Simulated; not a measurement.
# F6ReK2, r2SCAN: a self-consistent calculation at fixed positions

Program: an electronic-structure code (development build), plane waves with its own PAW datasets. The cell is a slab in vacuum. It was generated, and needn't be a real material.

## Input

Lengths are in Å, energies in eV and positions fractional. Keys for the starting density, mixing and convergence are left out.

```yaml
crystal:
  lattice:
    - [5.89836, 0.0, 0.0]
    - [-3.039068, 6.810914, 0.0]
    - [0.0, 0.0, 19.41414815]
  atoms:
    - { symbol: F, position: [0.710966, 0.898118, 0.4399464] }
    - { symbol: F, position: [0.194566, 0.922856, 0.43782503] }
    - { symbol: F, position: [0.305429, 0.622012, 0.52892788] }
    - { symbol: F, position: [0.40448, 0.290463, 0.47060157] }
    - { symbol: F, position: [0.972354, 0.008262, 0.55438041] }
    - { symbol: F, position: [0.905899, 0.290567, 0.46788496] }
    - { symbol: Re, position: [0.041711, 0.083857, 0.45649858] }
    - { symbol: K, position: [0.524723, 0.058404, 0.56217497] }
    - { symbol: K, position: [0.810898, 0.598299, 0.51821673] }
kpoints:
  mp_grid: { grid: [4, 3, 1], shift: [0.5, 0.0, 0.0] }
magnetization:
  spin_polarized: true
scf:
  occupations: { method: fermi_dirac, width: 0.0136 }
hamiltonian:
  pseudopotentials: { kind: paw }
  xc: r2scan
efield:
  axis: 3
  dipole_correction: true
  amplitude: 0.152
basis:
  ecutwfc: 500
```

## Result

- Free energy: -18826.6652 eV per cell, -2091.8517 eV per atom (its zero depends on the PAW datasets)
- Energy extrapolated to zero smearing: -18826.6652 eV per cell
- Valence electrons: 75
- k-points at the start of the run: 6
- Spin: collinear
- Total spin moment of the cell: about 3.0 μB

Electrons near each atom are the smooth valence density's integral over a sphere (radii in Å: F 0.96, Re 1.40, K 1.40). The spheres may overlap, only waves up to 11 Å⁻¹ are summed, and the values aren't ionic charges. The spin moments are the program's own, from other spheres that don't overlap.

| Atom | Electrons | Spin moment, μB |
|---|---|---|
| F 1 | 6.74 | 0.13 |
| F 2 | 6.80 | 0.14 |
| F 3 | 6.65 | 0.00 |
| F 4 | 6.70 | 0.06 |
| F 5 | 6.71 | 0.04 |
| F 6 | 6.72 | 0.10 |
| Re 7 | 13.98 | 1.20 |
| K 8 | 7.79 | 0.00 |
| K 9 | 7.80 | 0.00 |

Long-wave Fourier components of the smooth valence density, as the integral over the cell of the density times exp(-iG·r), in electrons:

| h k l | d, Å | Re | Im |
|---|---|---|---|
| 0 0 1 | 19.414 | -71.2 | -4.03 |
| 0 0 2 | 9.707 | 60.6 | 7.52 |
| 0 1 0 | 6.811 | 21.4 | -6.00 |
| 0 0 3 | 6.471 | -45.2 | -10.0 |
| 0 1 1 | 6.427 | -21.0 | 2.69 |
| 0 1 -1 | 6.427 | -17.5 | 9.10 |
| 0 1 2 | 5.575 | 16.9 | 0.45 |
| 0 1 -2 | 5.575 | 9.55 | -11.6 |
| 1 -1 0 | 5.439 | 11.3 | 2.19 |
| 1 0 0 | 5.386 | 11.7 | -0.56 |
| 1 -1 1 | 5.237 | -10.5 | -6.26 |
| 1 -1 -1 | 5.237 | -11.1 | 2.10 |
| 1 0 1 | 5.190 | -12.2 | -3.29 |
| 1 0 -1 | 5.190 | -10.2 | 4.38 |

This state isn't known to be the ground state.
